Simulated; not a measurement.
# Y3Ag3Mg3, a composed functional: a self-consistent calculation at fixed positions

Program: an electronic-structure code (development build), plane waves with its own PAW datasets. The cell is strained, with displaced atoms. It was generated, and needn't be a real material.

## Input

Lengths are in Å, energies in eV and positions fractional. Keys for the starting density, mixing and convergence are left out.

```yaml
crystal:
  lattice:
    - [3.882673, 6.698561, -0.047792]
    - [-3.81507, 6.65953, -0.015617]
    - [-0.017379, -0.019774, 4.172705]
  atoms:
    - { symbol: "Y", position: [0.586184, 0.413738, 0.543906] }
    - { symbol: "Y", position: [0.428704, 0.991206, 0.463118] }
    - { symbol: "Y", position: [0.985991, 0.57902, 0.466892] }
    - { symbol: Ag, position: [0.331873, 0.321261, 0.87798] }
    - { symbol: Ag, position: [0.688631, 0.667214, 0.029052] }
    - { symbol: Ag, position: [0.01657, 0.99792, 0.470489] }
    - { symbol: Mg, position: [0.214285, 0.770659, 0.977137] }
    - { symbol: Mg, position: [0.759152, 0.014206, 0.050452] }
    - { symbol: Mg, position: [0.029729, 0.226583, 0.004717] }
kpoints:
  mp_grid: { grid: [3, 3, 4], shift: [0.5, 0.5, 0.0] }
magnetization:
  spin_polarized: false
scf:
  occupations: { method: gaussian, width: 0.2586 }
  lower_state_search: "off"
hamiltonian:
  pseudopotentials: { kind: paw }
  xc:
    exchange: { pbe: { weight: 1.0, kappa: 0.463, mu: 0.1458 } }
    correlation: pbesol
basis:
  ecutwfc: 420
```

## Result

- Free energy: -39765.4706 eV per cell, -4418.3856 eV per atom (its zero depends on the PAW datasets)
- Energy extrapolated to zero smearing: -39765.3368 eV per cell
- Valence electrons: 120
- k-points at the start of the run: 19
- Spin: not polarised

Electrons near each atom are the smooth valence density's integral over a sphere (radii in Å: Y 1.40, Ag 1.40, Mg 1.40). The spheres may overlap, only waves up to 11 Å⁻¹ are summed, and the values aren't ionic charges.

| Atom | Electrons |
|---|---|
| Y 1 | 8.77 |
| Y 2 | 8.81 |
| Y 3 | 8.83 |
| Ag 4 | 18.19 |
| Ag 5 | 18.17 |
| Ag 6 | 18.23 |
| Mg 7 | 9.00 |
| Mg 8 | 9.02 |
| Mg 9 | 9.04 |

Long-wave Fourier components of the smooth valence density, as its integral over the cell times exp(-iG·r), in electrons:

| h k l | d, Å | Re | Im |
|---|---|---|---|
| 1 0 0 | 6.698 | 6.75 | -0.76 |
| 1 1 0 | 6.679 | -0.59 | -1.00 |
| 0 1 0 | 6.640 | 6.08 | -1.01 |
| 0 0 1 | 4.173 | 14.1 | 2.21 |
| 2 1 0 | 3.871 | 28.0 | -8.17 |
| 1 -1 0 | 3.849 | 30.1 | -4.18 |
| 1 2 0 | 3.837 | 30.7 | 1.61 |
| 1 0 -1 | 3.561 | -22.6 | 11.0 |
| 1 1 -1 | 3.554 | -6.48 | 1.18 |
| 0 1 1 | 3.537 | -0.23 | -7.71 |
| 0 1 -1 | 3.529 | -22.4 | 11.4 |
| 1 1 1 | 3.524 | -23.3 | -2.33 |
| 1 0 1 | 3.523 | 2.84 | -5.03 |
| 2 0 0 | 3.349 | 1.45 | -5.30 |

This state isn't known to be the ground state.
